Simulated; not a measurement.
# Co2MoB4, PBEsol: a self-consistent calculation at fixed positions

Program: an electronic-structure code (development build), plane waves with its own PAW datasets. The cell is strained, with displaced atoms. It was generated, and needn't be a real material.

## Input

Lengths are in Å, energies in eV and positions fractional. Keys for the starting density, mixing and convergence are left out.

```yaml
crystal:
  lattice:
    - [0.002629, 0.00235, 3.045413]
    - [3.11016, 0.00157, 0.002682]
    - [1.556969, 6.340197, -1.516472]
  atoms:
    - { symbol: Co, position: [0.225545, 0.846016, 0.381674] }
    - { symbol: Co, position: [0.813603, 0.1812, 0.629013] }
    - { symbol: Mo, position: [0.47251, 0.98049, 0.99306] }
    - { symbol: B, position: [0.359484, 0.647641, 0.745285] }
    - { symbol: B, position: [0.644605, 0.373528, 0.263735] }
    - { symbol: B, position: [0.940228, 0.582228, 0.893856] }
    - { symbol: B, position: [0.062504, 0.45192, 0.101989] }
kpoints:
  mp_grid: { grid: [6, 6, 3], shift: [0.5, 0.5, 0.0] }
magnetization:
  spin_polarized: false
scf:
  occupations: { method: fermi_dirac }
  lower_state_search: "off"
hamiltonian:
  pseudopotentials: { kind: paw }
  xc: pbesol
basis:
  ecutwfc: 420
```

## Result

- Free energy: -15693.0240 eV per cell, -2241.8606 eV per atom (its zero depends on the PAW datasets)
- Energy extrapolated to zero smearing: -15692.9458 eV per cell
- Valence electrons: 60
- k-points at the start of the run: 54
- Spin: not polarised

Electrons near each atom are the smooth valence density's integral over a sphere (radii in Å: Co 1.39, Mo 1.40, B 1.15). The spheres may overlap, only waves up to 11 Å⁻¹ are summed, and the values aren't ionic charges.

| Atom | Electrons |
|---|---|
| Co 1 | 16.88 |
| Co 2 | 16.96 |
| Mo 3 | 13.53 |
| B 4 | 3.27 |
| B 5 | 3.08 |
| B 6 | 4.17 |
| B 7 | 4.03 |

Long-wave Fourier components of the smooth valence density, as its integral over the cell times exp(-iG·r), in electrons:

| h k l | d, Å | Re | Im |
|---|---|---|---|
| 0 0 1 | 6.341 | -6.72 | 1.35 |
| 0 0 2 | 3.170 | 6.49 | 0.89 |
| 0 1 1 | 3.021 | 9.26 | 1.02 |
| 0 1 0 | 3.020 | 15.8 | 0.35 |
| 1 0 0 | 2.962 | 0.24 | -2.20 |
| 1 0 -1 | 2.960 | 5.18 | -2.18 |
| 0 1 2 | 2.506 | -13.2 | 4.25 |
| 0 1 -1 | 2.504 | -15.2 | 1.76 |
| 1 0 1 | 2.473 | -22.6 | 1.66 |
| 1 0 -2 | 2.469 | -24.9 | 0.70 |
| 1 1 0 | 2.178 | 14.4 | -5.54 |
| 1 -1 -1 | 2.174 | 15.1 | -0.10 |
| 0 0 3 | 2.114 | 18.2 | -0.81 |
| 1 1 1 | 2.061 | -21.8 | 2.63 |

This state isn't known to be the ground state.
